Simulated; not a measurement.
# La2Pd2P2, r2SCAN +U: a self-consistent calculation at fixed positions

Program: an electronic-structure code (development build), plane waves with its own PAW datasets. The cell is a known structure type with other elements put in, at an estimated volume. It was generated, and needn't be a real material.

## Input

Lengths are in Å, energies in eV and positions fractional. Keys for the starting density, mixing and convergence are left out.

```yaml
crystal:
  lattice:
    - [2.102558, 3.641735, 0.0]
    - [-2.102558, 3.641735, 0.0]
    - [0.0, 0.0, 7.651393]
  atoms:
    - { symbol: La, position: [0.0, 0.0, 0.5] }
    - { symbol: La, position: [0.0, 0.0, 0.0] }
    - { symbol: Pd, position: [0.6667, 0.6666, 0.75] }
    - { symbol: Pd, position: [0.3334, 0.3333, 0.25] }
    - { symbol: P, position: [0.3333, 0.3334, 0.75] }
    - { symbol: P, position: [0.6666, 0.6667, 0.25] }
kpoints:
  mp_grid: { grid: [5, 5, 3], shift: [0.0, 0.0, 0.0] }
magnetization:
  spin_polarized: false
scf:
  occupations: { method: fermi_dirac, width: 0.0169 }
  lower_state_search: "off"
hamiltonian:
  pseudopotentials: { kind: paw }
  xc: r2scan
  hubbard:
    projectors: all-electron-ortho-atomic
    sites: [{ species: Pd, l: d, u_eff: 3.87 }]
basis:
  ecutwfc: 500
```

## Result

- Free energy: -28025.1321 eV per cell, -4670.8553 eV per atom (its zero depends on the PAW datasets)
- Energy extrapolated to zero smearing: -28025.1305 eV per cell
- Valence electrons: 68
- k-points at the start of the run: 18
- Spin: not polarised

Electrons near each atom are the smooth valence density's integral over a sphere (radii in Å: La 1.40, Pd 1.40, P 1.39). The spheres may overlap, only waves up to 11 Å⁻¹ are summed, and the values aren't ionic charges.

| Atom | Electrons |
|---|---|
| La 1 | 8.24 |
| La 2 | 8.24 |
| Pd 3 | 17.72 |
| Pd 4 | 17.72 |
| P 5 | 4.87 |
| P 6 | 4.87 |

Eigenvalues of the Hubbard occupation matrices (for one spin):

- Pd 3 4d: 0.92 0.92 0.94 0.96 0.96
- Pd 4 4d: 0.92 0.92 0.94 0.96 0.96

Long-wave Fourier components of the smooth valence density, as its integral over the cell times exp(-iG·r), in electrons:

| h k l | d, Å | Re | Im |
|---|---|---|---|
| 0 0 2 | 3.826 | -21.7 | 0.00 |
| 0 1 0 | 3.642 | -5.37 | 0.00 |
| 1 0 0 | 3.642 | -5.37 | 0.00 |
| 1 1 0 | 3.642 | -5.36 | 0.00 |
| 0 1 1 | 3.288 | -17.9 | -0.01 |
| 0 1 -1 | 3.288 | 17.9 | 0.01 |
| 1 0 1 | 3.288 | -17.9 | 0.01 |
| 1 0 -1 | 3.288 | 17.9 | -0.01 |
| 1 1 1 | 3.288 | 17.9 | 0.00 |
| 1 1 -1 | 3.288 | -17.9 | 0.00 |
| 0 1 2 | 2.638 | 18.0 | 0.00 |
| 0 1 -2 | 2.638 | 18.0 | 0.00 |
| 1 0 2 | 2.638 | 18.0 | 0.00 |
| 1 0 -2 | 2.638 | 18.0 | 0.00 |

This state isn't known to be the ground state.
